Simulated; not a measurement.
# Os2Si2Sm, a composed functional: a self-consistent calculation at fixed positions

Program: an electronic-structure code (development build), plane waves with its own PAW datasets. The cell is strained, with displaced atoms. It was generated, and needn't be a real material.

## Input

Lengths are in Å, energies in eV and positions fractional. Keys for the starting density, mixing and convergence are left out.

```yaml
crystal:
  lattice:
    - [-0.008297, 4.022957, -0.006957]
    - [4.032305, -0.008297, 0.023716]
    - [1.98396, 2.015556, -4.858084]
  atoms:
    - { symbol: Os, position: [0.748688, 0.266222, 0.492669] }
    - { symbol: Os, position: [0.2436, 0.732625, 0.519753] }
    - { symbol: Si, position: [0.383457, 0.37616, 0.231168] }
    - { symbol: Si, position: [0.616228, 0.611758, 0.744235] }
    - { symbol: Sm, position: [0.000893, 0.001158, 0.018339] }
kpoints:
  mp_grid: { grid: [5, 5, 4], shift: [0.5, 0.0, 0.5] }
magnetization:
  spin_polarized: false
scf:
  occupations: { method: fermi_dirac }
  lower_state_search: "off"
hamiltonian:
  pseudopotentials: { kind: paw }
  xc: { exchange: { slater: 0.84, pbe: 0.16 }, correlation: pbesol }
basis:
  ecutwfc: 420
```

## Result

- Free energy: -31441.9600 eV per cell, -6288.3920 eV per atom (its zero depends on the PAW datasets)
- Energy extrapolated to zero smearing: -31441.5774 eV per cell
- Valence electrons: 56
- k-points at the start of the run: 50
- Spin: not polarised

Electrons near each atom are the smooth valence density's integral over a sphere (radii in Å: Os 1.40, Si 1.40, Sm 1.40). The spheres may overlap, only waves up to 11 Å⁻¹ are summed, and the values aren't ionic charges.

| Atom | Electrons |
|---|---|
| Os 1 | 15.28 |
| Os 2 | 15.27 |
| Si 3 | 4.14 |
| Si 4 | 4.52 |
| Sm 5 | 13.82 |

Long-wave Fourier components of the smooth valence density, as the integral over the cell of the density times exp(-iG·r), in electrons:

| h k l | d, Å | Re | Im |
|---|---|---|---|
| 0 0 1 | 4.866 | -13.1 | -0.39 |
| 0 1 0 | 3.740 | 5.49 | -0.19 |
| 1 0 1 | 3.722 | 9.45 | -1.49 |
| 1 0 0 | 3.713 | 8.16 | -0.05 |
| 0 1 1 | 3.710 | 8.32 | -1.60 |
| 1 -1 0 | 2.854 | -7.10 | -0.43 |
| 1 1 1 | 2.842 | -7.23 | -0.60 |
| 0 1 -1 | 2.542 | 10.8 | 0.87 |
| 1 0 2 | 2.530 | 5.45 | -1.40 |
| 1 0 -1 | 2.521 | 6.32 | 0.63 |
| 0 1 2 | 2.513 | 8.59 | -1.56 |
| 1 -1 1 | 2.473 | 21.0 | -1.02 |
| 1 1 0 | 2.460 | 21.1 | 0.28 |
| 1 -1 -1 | 2.450 | 20.9 | 1.62 |

This state isn't known to be the ground state. Spin polarisation was switched off, and a magnetic state may lie much lower.
